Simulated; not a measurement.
# Sn4Nb10Si2, r2SCAN: a self-consistent calculation at fixed positions

Program: an electronic-structure code (development build), plane waves with its own PAW datasets. The cell is strained, with displaced atoms. It was generated, and needn't be a real material.

## Input

Lengths are in Å, energies in eV and positions fractional. Keys for the starting density, mixing and convergence are left out.

```yaml
crystal:
  lattice:
    - [-0.018107, -0.003632, 5.245972]
    - [5.416072, -5.445755, 2.608137]
    - [5.402572, 5.414148, -2.645286]
  atoms:
    - { symbol: Sn, position: [0.657846, 0.509749, 0.839229] }
    - { symbol: Sn, position: [0.180688, 0.1754, 0.518303] }
    - { symbol: Sn, position: [0.331327, 0.485918, 0.161879] }
    - { symbol: Sn, position: [0.827452, 0.835328, 0.51563] }
    - { symbol: Nb, position: [0.225753, 0.856742, 0.306008] }
    - { symbol: Nb, position: [0.121356, 0.708838, 0.865938] }
    - { symbol: Nb, position: [0.775016, 0.128377, 0.705515] }
    - { symbol: Nb, position: [0.959716, 0.279195, 0.143285] }
    - { symbol: Nb, position: [0.253883, 0.301283, 0.856853] }
    - { symbol: Nb, position: [0.434743, 0.847101, 0.705152] }
    - { symbol: Nb, position: [0.709407, 0.693284, 0.153574] }
    - { symbol: Nb, position: [0.573777, 0.153606, 0.298421] }
    - { symbol: Nb, position: [0.748324, 0.492712, 0.509195] }
    - { symbol: Nb, position: [0.24844, 0.495121, 0.505106] }
    - { symbol: Si, position: [0.267459, 0.986836, 0.012322] }
    - { symbol: Si, position: [0.757801, 0.981458, 0.010676] }
kpoints:
  mp_grid: { grid: [4, 3, 3], shift: [0.0, 0.5, 0.0] }
magnetization:
  spin_polarized: false
scf:
  occupations: { method: fermi_dirac }
  lower_state_search: "off"
hamiltonian:
  pseudopotentials: { kind: paw }
  xc: r2scan
basis:
  ecutwfc: 500
```

## Result

- Free energy: -71072.9627 eV per cell, -4442.0602 eV per atom (its zero depends on the PAW datasets)
- Energy extrapolated to zero smearing: -71072.7882 eV per cell
- Valence electrons: 194
- k-points at the start of the run: 19
- Spin: not polarised

Electrons near each atom are the smooth valence density's integral over a sphere (radii in Å: Sn 1.40, Nb 1.40, Si 1.40). The spheres may overlap, only waves up to 11 Å⁻¹ are summed, and the values aren't ionic charges.

| Atom | Electrons |
|---|---|
| Sn 1 | 12.60 |
| Sn 2 | 12.61 |
| Sn 3 | 12.60 |
| Sn 4 | 12.60 |
| Nb 5 | 11.15 |
| Nb 6 | 11.28 |
| Nb 7 | 11.19 |
| Nb 8 | 11.19 |
| Nb 9 | 11.20 |
| Nb 10 | 11.24 |
| Nb 11 | 11.20 |
| Nb 12 | 11.21 |
| Nb 13 | 11.40 |
| Nb 14 | 11.41 |
| Si 15 | 3.55 |
| Si 16 | 3.43 |

Long-wave Fourier components of the smooth valence density, as its integral over the cell times exp(-iG·r), in electrons:

| h k l | d, Å | Re | Im |
|---|---|---|---|
| 0 1 0 | 7.686 | -14.1 | -0.62 |
| 0 0 1 | 7.641 | -13.6 | 2.67 |
| 0 1 -1 | 5.428 | -9.28 | 0.04 |
| 0 1 1 | 5.409 | -14.2 | 1.45 |
| 1 0 -1 | 4.733 | 1.43 | -3.20 |
| 1 1 -1 | 4.726 | 2.25 | -3.27 |
| 1 0 0 | 4.721 | -2.64 | -4.84 |
| 1 1 0 | 4.707 | -1.23 | -1.47 |
| 0 2 0 | 3.843 | -7.45 | 1.50 |
| 0 0 2 | 3.820 | -4.64 | -4.38 |
| 1 -1 -1 | 3.572 | -2.85 | 3.17 |
| 1 -1 0 | 3.570 | 10.6 | 5.95 |
| 1 0 -2 | 3.565 | 6.90 | 0.82 |
| 1 1 -2 | 3.565 | -8.19 | -4.61 |

This state isn't known to be the ground state.
